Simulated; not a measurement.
# Bi2O4BrSm, PBE: a self-consistent calculation at fixed positions

Program: an electronic-structure code (development build), plane waves with its own PAW datasets. The cell is a known structure type with other elements put in, then strained and with its atoms displaced. It was generated, and needn't be a real material.

## Input

Lengths are in Å, energies in eV and positions fractional. Keys for the starting density, mixing and convergence are left out.

```yaml
crystal:
  lattice:
    - [3.905735, 0.036779, -0.014364]
    - [0.036779, 3.904604, 0.045822]
    - [-0.034999, 0.111649, 9.157009]
  atoms:
    - { symbol: Bi, position: [0.489519, 0.509685, 0.737689] }
    - { symbol: Bi, position: [0.50664, 0.497016, 0.260516] }
    - { symbol: O, position: [0.489946, 0.986577, 0.860182] }
    - { symbol: O, position: [0.003033, 0.511208, 0.847331] }
    - { symbol: O, position: [0.506336, 0.016725, 0.143288] }
    - { symbol: O, position: [0.009374, 0.494821, 0.138245] }
    - { symbol: Br, position: [0.001014, 0.002795, 0.501628] }
    - { symbol: Sm, position: [0.003198, 0.028276, 0.001708] }
kpoints:
  mp_grid: { grid: [5, 5, 2], shift: [0.5, 0.5, 0.5] }
magnetization:
  spin_polarized: false
scf:
  occupations: { method: fermi_dirac }
  lower_state_search: "off"
hamiltonian:
  pseudopotentials: { kind: paw }
  xc: pbe
basis:
  ecutwfc: 420
```

## Result

- Free energy: -38090.7998 eV per cell, -4761.3500 eV per atom (its zero depends on the PAW datasets)
- Energy extrapolated to zero smearing: -38090.4506 eV per cell
- Valence electrons: 77
- k-points at the start of the run: 25
- Spin: not polarised

Electrons near each atom are the smooth valence density's integral over a sphere (radii in Å: Bi 1.40, O 0.95, Br 1.40, Sm 1.40). The spheres may overlap, only waves up to 11 Å⁻¹ are summed, and the values aren't ionic charges.

| Atom | Electrons |
|---|---|
| Bi 1 | 12.77 |
| Bi 2 | 12.73 |
| O 3 | 5.70 |
| O 4 | 5.72 |
| O 5 | 5.72 |
| O 6 | 5.71 |
| Br 7 | 6.06 |
| Sm 8 | 13.88 |

Long-wave Fourier components of the smooth valence density, as its integral over the cell times exp(-iG·r), in electrons:

| h k l | d, Å | Re | Im |
|---|---|---|---|
| 0 0 1 | 9.155 | 20.8 | 0.16 |
| 0 0 2 | 4.577 | -9.76 | -0.79 |
| 1 0 0 | 3.905 | -4.58 | -0.99 |
| 0 1 0 | 3.903 | -4.79 | -1.47 |
| 0 1 1 | 3.622 | 5.93 | -2.11 |
| 1 0 -1 | 3.602 | 6.35 | -0.80 |
| 1 0 1 | 3.582 | 8.80 | -0.18 |
| 0 1 -1 | 3.560 | 9.64 | -1.32 |
| 0 0 3 | 3.052 | -7.16 | -1.02 |
| 0 1 2 | 3.006 | 26.2 | -1.74 |
| 1 0 -2 | 2.982 | 26.3 | 0.36 |
| 1 0 2 | 2.959 | 26.4 | -0.23 |
| 0 1 -2 | 2.935 | 27.9 | -2.11 |
| 1 1 0 | 2.787 | 7.67 | -1.29 |

This state isn't known to be the ground state.
